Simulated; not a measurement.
# Al2O4H2, a composed functional: a self-consistent calculation at fixed positions

Program: an electronic-structure code (development build), plane waves with its own PAW datasets. The cell is strained, with displaced atoms. It was generated, and needn't be a real material.

## Input

Lengths are in Å, energies in eV and positions fractional. Keys for the starting density, mixing and convergence are left out.

```yaml
crystal:
  lattice:
    - [4.676811, -0.031284, 0.000874]
    - [-0.028043, 4.253593, -0.022982]
    - [0.000526, -0.015408, 2.811353]
  atoms:
    - { symbol: Al, position: [0.994663, 0.266941, 0.019805] }
    - { symbol: Al, position: [0.484914, 0.722065, 0.504317] }
    - { symbol: O, position: [0.353877, 0.508017, 0.020009] }
    - { symbol: O, position: [0.842134, 0.4918, 0.477205] }
    - { symbol: O, position: [0.646129, 0.999577, 0.99105] }
    - { symbol: O, position: [0.136669, 0.995368, 0.508973] }
    - { symbol: H, position: [0.524661, 0.199574, 0.993966] }
    - { symbol: H, position: [0.016149, 0.789222, 0.50137] }
kpoints:
  mp_grid: { grid: [4, 4, 6], shift: [0.0, 0.0, 0.5] }
magnetization:
  spin_polarized: false
scf:
  occupations: { method: fermi_dirac }
  lower_state_search: "off"
hamiltonian:
  pseudopotentials: { kind: paw }
  xc: { exchange: rpbe, correlation: lda }
basis:
  ecutwfc: 420
```

## Result

- Free energy: -3455.5897 eV per cell, -431.9487 eV per atom (its zero depends on the PAW datasets)
- Energy extrapolated to zero smearing: -3455.5897 eV per cell
- Valence electrons: 32
- k-points at the start of the run: 48
- Spin: not polarised

Electrons near each atom are the smooth valence density's integral over a sphere (radii in Å: Al 1.40, O 0.95, H 0.66). The spheres may overlap, only waves up to 11 Å⁻¹ are summed, and the values aren't ionic charges.

| Atom | Electrons |
|---|---|
| Al 1 | 3.83 |
| Al 2 | 3.99 |
| O 3 | 6.00 |
| O 4 | 5.96 |
| O 5 | 6.02 |
| O 6 | 6.02 |
| H 7 | 0.97 |
| H 8 | 0.96 |

Long-wave Fourier components of the smooth valence density, as its integral over the cell times exp(-iG·r), in electrons:

| h k l | d, Å | Re | Im |
|---|---|---|---|
| 1 0 0 | 4.676 | -0.07 | 0.41 |
| 0 1 0 | 4.253 | -0.07 | 0.16 |
| 1 -1 0 | 3.167 | -0.24 | 0.26 |
| 1 1 0 | 3.126 | 1.24 | -0.24 |
| 0 0 1 | 2.811 | 0.02 | -0.73 |
| 1 0 1 | 2.410 | -9.89 | -0.26 |
| 1 0 -1 | 2.409 | -10.0 | -0.19 |
| 0 1 -1 | 2.357 | 0.03 | -2.13 |
| 2 0 0 | 2.338 | -3.06 | -0.38 |
| 0 1 1 | 2.334 | 0.00 | 0.85 |
| 0 2 0 | 2.127 | 13.0 | 0.16 |
| 1 -1 1 | 2.111 | -0.53 | 10.8 |
| 1 1 -1 | 2.098 | -0.50 | 10.5 |
| 1 -1 -1 | 2.094 | -0.47 | 10.6 |

This state isn't known to be the ground state.
